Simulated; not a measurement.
# O6TiB2, a composed functional: a self-consistent calculation at fixed positions

Program: an electronic-structure code (development build), plane waves with its own PAW datasets. The cell is a crystal's, with a point defect. It was generated, and needn't be a real material.

## Input

Lengths are in Å, energies in eV and positions fractional. Keys for the starting density, mixing and convergence are left out.

```yaml
crystal:
  lattice:
    - [2.338113, 3.986431, 0.013315]
    - [-2.367219, 4.003236, -0.006287]
    - [0.030609, -2.658891, 4.868217]
  atoms:
    - { symbol: O, position: [0.934646, 0.255013, 0.749059] }
    - { symbol: O, position: [0.550123, 0.945958, 0.74615] }
    - { symbol: O, position: [0.267377, 0.521438, 0.755912] }
    - { symbol: O, position: [0.015427, 0.791147, 0.247964] }
    - { symbol: O, position: [0.43983, 0.061527, 0.254475] }
    - { symbol: O, position: [0.7771, 0.429636, 0.257411] }
    - { symbol: Ti, position: [0.499504, 0.48454, 0.47726] }
    - { symbol: B, position: [0.269251, 0.231787, 0.749117] }
    - { symbol: B, position: [0.751398, 0.770825, 0.250731] }
kpoints:
  mp_grid: { grid: [5, 5, 4], shift: [0.0, 0.5, 0.5] }
magnetization:
  spin_polarized: false
scf:
  occupations: { method: cold, width: 0.1186 }
  lower_state_search: "off"
hamiltonian:
  pseudopotentials: { kind: paw }
  xc: { exchange: { rpbe: 0.34, rpw86: 0.66 }, correlation: pbe }
total_charge: -1
basis:
  ecutwfc: 420
```

## Result

- Free energy: -6258.8590 eV per cell, -695.4288 eV per atom (its zero depends on the PAW datasets)
- Energy extrapolated to zero smearing: -6258.8590 eV per cell
- Valence electrons: 55
- k-points at the start of the run: 50
- Spin: not polarised

Electrons near each atom are the smooth valence density's integral over a sphere (radii in Å: O 0.95, Ti 1.40, B 1.15). The spheres may overlap, only waves up to 11 Å⁻¹ are summed, and the values aren't ionic charges.

| Atom | Electrons |
|---|---|
| O 1 | 5.70 |
| O 2 | 5.86 |
| O 3 | 5.85 |
| O 4 | 5.92 |
| O 5 | 5.84 |
| O 6 | 5.71 |
| Ti 7 | 11.38 |
| B 8 | 5.34 |
| B 9 | 5.10 |

Long-wave Fourier components of the smooth valence density, as its integral over the cell times exp(-iG·r), in electrons:

| h k l | d, Å | Re | Im |
|---|---|---|---|
| 0 0 1 | 4.870 | -9.55 | -1.34 |
| 0 1 0 | 3.912 | -6.91 | -2.71 |
| 1 0 0 | 3.904 | -8.09 | 1.20 |
| 1 1 -1 | 3.852 | -8.08 | 0.93 |
| 0 1 -1 | 3.563 | 1.51 | 1.68 |
| 1 0 -1 | 3.524 | 1.33 | 0.56 |
| 1 1 0 | 3.508 | 1.29 | 1.06 |
| 1 0 1 | 2.721 | 12.2 | -1.19 |
| 0 1 1 | 2.709 | 11.1 | 0.25 |
| 1 1 -2 | 2.693 | 11.5 | -1.56 |
| 0 0 2 | 2.435 | -18.8 | 2.23 |
| 0 1 -2 | 2.380 | -6.93 | 2.98 |
| 1 1 1 | 2.361 | -5.29 | -1.08 |
| 1 0 -2 | 2.359 | -5.74 | 0.94 |

This state isn't known to be the ground state.
